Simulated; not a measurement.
# Ni2C2O6, RPBE +U: a self-consistent calculation at fixed positions

Program: an electronic-structure code (development build), plane waves with its own PAW datasets. The cell is strained, with displaced atoms. It was generated, and needn't be a real material.

## Input

Lengths are in Å, energies in eV and positions fractional. Keys for the starting density, mixing and convergence are left out.

```yaml
crystal:
  lattice:
    - [2.359831, 4.025841, -0.028541]
    - [-2.377722, 4.03617, -0.044345]
    - [-2.354889, 1.30391, 4.908486]
  atoms:
    - { symbol: Ni, position: [0.006064, 0.989548, 0.003596] }
    - { symbol: Ni, position: [0.493233, 0.009427, 0.491978] }
    - { symbol: C, position: [0.25735, 0.496603, 0.756105] }
    - { symbol: C, position: [0.751762, 0.500887, 0.252062] }
    - { symbol: O, position: [0.532721, 0.217467, 0.74848] }
    - { symbol: O, position: [0.242976, 0.78957, 0.748219] }
    - { symbol: O, position: [0.96573, 0.49828, 0.750572] }
    - { symbol: O, position: [0.481322, 0.774313, 0.251895] }
    - { symbol: O, position: [0.747036, 0.225002, 0.250848] }
    - { symbol: O, position: [0.035701, 0.500183, 0.248701] }
kpoints:
  mp_grid: { grid: [5, 5, 4], shift: [0.0, 0.5, 0.5] }
magnetization:
  spin_polarized: true
scf:
  occupations: { method: fermi_dirac }
hamiltonian:
  pseudopotentials: { kind: paw }
  xc: rpbe
  hubbard:
    projectors: all-electron-ortho-atomic
    sites: [{ species: Ni, l: d, u_eff: 1.67 }]
    double_counting: amf
basis:
  ecutwfc: 420
```

## Result

- Free energy: -15606.5067 eV per cell, -1560.6507 eV per atom (its zero depends on the PAW datasets)
- Energy extrapolated to zero smearing: -15606.5067 eV per cell
- Valence electrons: 80
- k-points at the start of the run: 50
- Spin: collinear
- Total spin moment of the cell: about 0.0 μB

Electrons near each atom are the smooth valence density's integral over a sphere (radii in Å: Ni 1.38, C 1.06, O 0.95). The spheres may overlap, only waves up to 11 Å⁻¹ are summed, and the values aren't ionic charges. The spin moments are the program's own, from other spheres that don't overlap.

| Atom | Electrons | Spin moment, μB |
|---|---|---|
| Ni 1 | 17.38 | 1.63 |
| Ni 2 | 17.40 | -1.63 |
| C 3 | 5.38 | 0.00 |
| C 4 | 5.72 | 0.00 |
| O 5 | 5.91 | 0.00 |
| O 6 | 5.92 | 0.00 |
| O 7 | 5.87 | 0.00 |
| O 8 | 5.98 | 0.00 |
| O 9 | 5.95 | 0.00 |
| O 10 | 5.94 | 0.00 |

Long-wave Fourier components of the smooth valence density, as the integral over the cell of the density times exp(-iG·r), in electrons:

| h k l | d, Å | Re | Im |
|---|---|---|---|
| 0 0 1 | 4.928 | -0.05 | -1.15 |
| 0 1 1 | 3.929 | 0.01 | 1.44 |
| 1 0 0 | 3.926 | -0.04 | -0.79 |
| 1 1 0 | 3.907 | -0.10 | 0.51 |
| 0 1 0 | 3.603 | 18.0 | -0.04 |
| 1 0 -1 | 3.575 | 18.2 | -0.69 |
| 1 1 1 | 3.512 | 18.2 | 0.93 |
| 1 1 -1 | 2.749 | 34.0 | -0.31 |
| 1 0 1 | 2.733 | 34.4 | 0.58 |
| 0 1 2 | 2.723 | 34.2 | 0.75 |
| 0 0 2 | 2.464 | -1.94 | 0.78 |
| 0 1 -1 | 2.414 | -0.21 | 1.80 |
| 1 0 -2 | 2.397 | 0.11 | 0.53 |
| 1 -1 -1 | 2.369 | 16.4 | -0.01 |

This state isn't known to be the ground state.
